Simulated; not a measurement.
# N2OsTiI2, PBE: a self-consistent calculation at fixed positions

Program: an electronic-structure code (development build), plane waves with its own PAW datasets. The cell is a crystal's, with a point defect. It was generated, and needn't be a real material.

## Input

Lengths are in Å, energies in eV and positions fractional. Keys for the starting density, mixing and convergence are left out.

```yaml
crystal:
  lattice:
    - [3.980531, -0.16754, -0.031473]
    - [-0.14943, 3.520332, 0.007228]
    - [-0.071515, 0.018414, 9.061562]
  atoms:
    - { symbol: "N", position: [0.011427, 0.950779, 0.965845], spin: 0.0 }
    - { symbol: "N", position: [0.499028, 0.501468, 0.027055], spin: 0.0 }
    - { symbol: Os, position: [0.999987, 0.448716, 0.090631], spin: 2.0 }
    - { symbol: Ti, position: [0.507572, 0.983074, 0.922399], spin: 1.0 }
    - { symbol: I, position: [0.026802, 0.009253, 0.309129], spin: 0.0 }
    - { symbol: I, position: [0.496794, 0.471148, 0.688603], spin: 0.0 }
kpoints:
  mp_grid: { grid: [5, 5, 2], shift: [0.0, 0.0, 0.0] }
magnetization:
  spin_polarized: true
scf:
  occupations: { method: methfessel_paxton, width: 0.0644 }
hamiltonian:
  pseudopotentials: { kind: paw }
  xc: pbe
total_charge: -1
basis:
  ecutwfc: 420
```

## Result

- Free energy: -29668.6489 eV per cell, -4944.7748 eV per atom (its zero depends on the PAW datasets)
- Energy extrapolated to zero smearing: -29668.6492 eV per cell
- Valence electrons: 73
- k-points at the start of the run: 26
- Spin: collinear
- Total spin moment of the cell: about 0.2 μB

Electrons near each atom are the smooth valence density's integral over a sphere (radii in Å: N 1.02, Os 1.40, Ti 1.40, I 1.40). The spheres may overlap, only waves up to 11 Å⁻¹ are summed, and the values aren't ionic charges. The spin moments are the program's own, from other spheres that don't overlap.

| Atom | Electrons | Spin moment, μB |
|---|---|---|
| N 1 | 5.01 | 0.02 |
| N 2 | 5.04 | 0.01 |
| Os 3 | 15.27 | 0.08 |
| Ti 4 | 11.69 | 0.01 |
| I 5 | 15.32 | 0.01 |
| I 6 | 15.29 | 0.00 |

Long-wave Fourier components of the smooth valence density, as its integral over the cell times exp(-iG·r), in electrons:

| h k l | d, Å | Re | Im |
|---|---|---|---|
| 0 0 1 | 9.061 | 20.2 | -2.67 |
| 0 0 2 | 4.530 | -1.03 | -3.32 |
| 1 0 0 | 3.970 | 2.38 | -2.19 |
| 1 0 -1 | 3.657 | 3.61 | 30.7 |
| 1 0 1 | 3.615 | 0.15 | -28.7 |
| 0 1 0 | 3.511 | -1.89 | -4.00 |
| 0 1 1 | 3.277 | -2.26 | -9.83 |
| 0 1 -1 | 3.270 | -0.07 | 10.2 |
| 0 0 3 | 3.020 | 23.8 | -0.89 |
| 1 0 -2 | 3.009 | -1.36 | -0.78 |
| 1 0 2 | 2.963 | 0.27 | 3.46 |
| 0 1 2 | 2.779 | -4.25 | 30.0 |
| 0 1 -2 | 2.771 | 4.29 | -26.2 |
| 1 -1 0 | 2.747 | 10.2 | 0.04 |

This state isn't known to be the ground state.
